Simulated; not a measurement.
# Cs2InAgCl6, PBE: a self-consistent calculation at fixed positions

Program: an electronic-structure code (development build), plane waves with its own PAW datasets. The cell is strained, with displaced atoms. It was generated, and needn't be a real material.

## Input

Lengths are in Å, energies in eV and positions fractional. Keys for the starting density, mixing and convergence are left out.

```yaml
crystal:
  lattice:
    - [0.156269, 5.253827, 5.388111]
    - [5.49916, 0.053138, 5.491242]
    - [5.423118, 5.280916, 0.12918]
  atoms:
    - { symbol: Cs, position: [0.241019, 0.248095, 0.213867] }
    - { symbol: Cs, position: [0.769699, 0.760051, 0.758169] }
    - { symbol: In, position: [0.980612, 0.989875, 0.062652] }
    - { symbol: Ag, position: [0.495492, 0.463425, 0.498167] }
    - { symbol: Cl, position: [0.741605, 0.215764, 0.218181] }
    - { symbol: Cl, position: [0.212526, 0.765726, 0.229532] }
    - { symbol: Cl, position: [0.242267, 0.745714, 0.785917] }
    - { symbol: Cl, position: [0.740906, 0.252552, 0.77888] }
    - { symbol: Cl, position: [0.179308, 0.253762, 0.763231] }
    - { symbol: Cl, position: [0.721678, 0.746982, 0.277621] }
kpoints:
  mp_grid: { grid: [3, 3, 3], shift: [0.0, 0.5, 0.0] }
magnetization:
  spin_polarized: false
scf:
  occupations: { method: fermi_dirac }
  lower_state_search: "off"
hamiltonian:
  pseudopotentials: { kind: paw }
  xc: pbe
basis:
  ecutwfc: 420
```

## Result

- Free energy: -31018.2410 eV per cell, -3101.8241 eV per atom (its zero depends on the PAW datasets)
- Energy extrapolated to zero smearing: -31018.2409 eV per cell
- Valence electrons: 92
- k-points at the start of the run: 14
- Spin: not polarised

Electrons near each atom are the smooth valence density's integral over a sphere (radii in Å: Cs 1.40, In 1.40, Ag 1.40, Cl 1.28). The spheres may overlap, only waves up to 11 Å⁻¹ are summed, and the values aren't ionic charges.

| Atom | Electrons |
|---|---|
| Cs 1 | 6.68 |
| Cs 2 | 6.68 |
| In 3 | 11.91 |
| Ag 4 | 17.77 |
| Cl 5 | 6.44 |
| Cl 6 | 6.41 |
| Cl 7 | 6.18 |
| Cl 8 | 6.19 |
| Cl 9 | 6.22 |
| Cl 10 | 6.19 |

Long-wave Fourier components of the smooth valence density, as its integral over the cell times exp(-iG·r), in electrons:

| h k l | d, Å | Re | Im |
|---|---|---|---|
| 1 1 1 | 6.284 | -1.23 | -5.54 |
| 0 1 0 | 6.201 | -3.74 | -3.05 |
| 0 0 1 | 6.089 | -1.17 | -3.98 |
| 1 0 0 | 6.048 | -2.37 | 1.44 |
| 0 1 1 | 5.379 | 25.7 | -3.85 |
| 1 1 0 | 5.371 | 25.8 | 6.31 |
| 1 0 1 | 5.240 | 25.8 | -1.67 |
| 1 2 1 | 3.885 | 22.0 | 1.75 |
| 1 1 2 | 3.782 | 21.6 | -1.04 |
| 2 1 1 | 3.759 | 22.8 | -0.76 |
| 0 1 -1 | 3.743 | 21.3 | 6.40 |
| 1 -1 0 | 3.726 | 22.0 | -0.88 |
| 1 0 -1 | 3.721 | 22.2 | 0.66 |
| 1 2 2 | 3.289 | -2.44 | -11.7 |

This state isn't known to be the ground state.
